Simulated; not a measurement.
# Pb4Y2, BLYP: a self-consistent calculation at fixed positions

Program: an electronic-structure code (development build), plane waves with its own PAW datasets. The cell is a known structure type with other elements put in, at an estimated volume, with no exact symmetry. It was generated, and needn't be a real material.

## Input

Lengths are in Å, energies in eV and positions fractional. Keys for the starting density, mixing and convergence are left out.

```yaml
crystal:
  lattice:
    - [-2.39976725, 3.98338079, 4.28318778]
    - [5.28001524, 0.00796769, 0.27591478]
    - [2.4125122, 4.15807656, -4.44051045]
  atoms:
    - { symbol: Pb, position: [0.23929, 0.185148, 0.894569] }
    - { symbol: Pb, position: [0.631717, 0.210083, 0.300127] }
    - { symbol: Pb, position: [0.776367, 0.814025, 0.123382] }
    - { symbol: Pb, position: [0.383575, 0.860134, 0.718761] }
    - { symbol: "Y", position: [0.799871, 0.516246, 0.688373] }
    - { symbol: "Y", position: [0.208493, 0.457451, 0.321297] }
kpoints:
  mp_grid: { grid: [3, 4, 3], shift: [0.5, 0.5, 0.0] }
magnetization:
  spin_polarized: false
scf:
  occupations: { method: fermi_dirac }
  lower_state_search: "off"
hamiltonian:
  pseudopotentials: { kind: paw }
  xc: blyp
basis:
  ecutwfc: 420
```

## Result

- Free energy: -55461.1584 eV per cell, -9243.5264 eV per atom (its zero depends on the PAW datasets)
- Energy extrapolated to zero smearing: -55461.0721 eV per cell
- Valence electrons: 78
- k-points at the start of the run: 18
- Spin: not polarised

Electrons near each atom are the smooth valence density's integral over a sphere (radii in Å: Pb 1.40, Y 1.40). The spheres may overlap, only waves up to 11 Å⁻¹ are summed, and the values aren't ionic charges.

| Atom | Electrons |
|---|---|
| Pb 1 | 12.12 |
| Pb 2 | 12.16 |
| Pb 3 | 12.11 |
| Pb 4 | 12.15 |
| Y 5 | 8.74 |
| Y 6 | 8.73 |

Long-wave Fourier components of the smooth valence density, as its integral over the cell times exp(-iG·r), in electrons:

| h k l | d, Å | Re | Im |
|---|---|---|---|
| 0 0 1 | 6.141 | 4.60 | -0.43 |
| 1 0 0 | 5.912 | -8.94 | 0.54 |
| 0 1 0 | 4.756 | 2.68 | -3.39 |
| 1 0 -1 | 4.479 | -10.8 | -0.16 |
| 0 1 1 | 4.429 | 2.65 | 4.72 |
| 1 -1 0 | 4.404 | -1.08 | -4.17 |
| 1 -1 -1 | 4.342 | 9.08 | 3.60 |
| 1 0 1 | 4.069 | 17.3 | -2.54 |
| 0 1 -1 | 3.325 | 13.7 | -1.51 |
| 1 1 0 | 3.260 | -14.5 | -0.92 |
| 1 -1 1 | 3.115 | 23.2 | -3.07 |
| 0 0 2 | 3.070 | -18.3 | 1.79 |
| 1 1 1 | 3.069 | 17.9 | -3.34 |
| 1 -1 -2 | 3.049 | 16.0 | 2.35 |

This state isn't known to be the ground state.
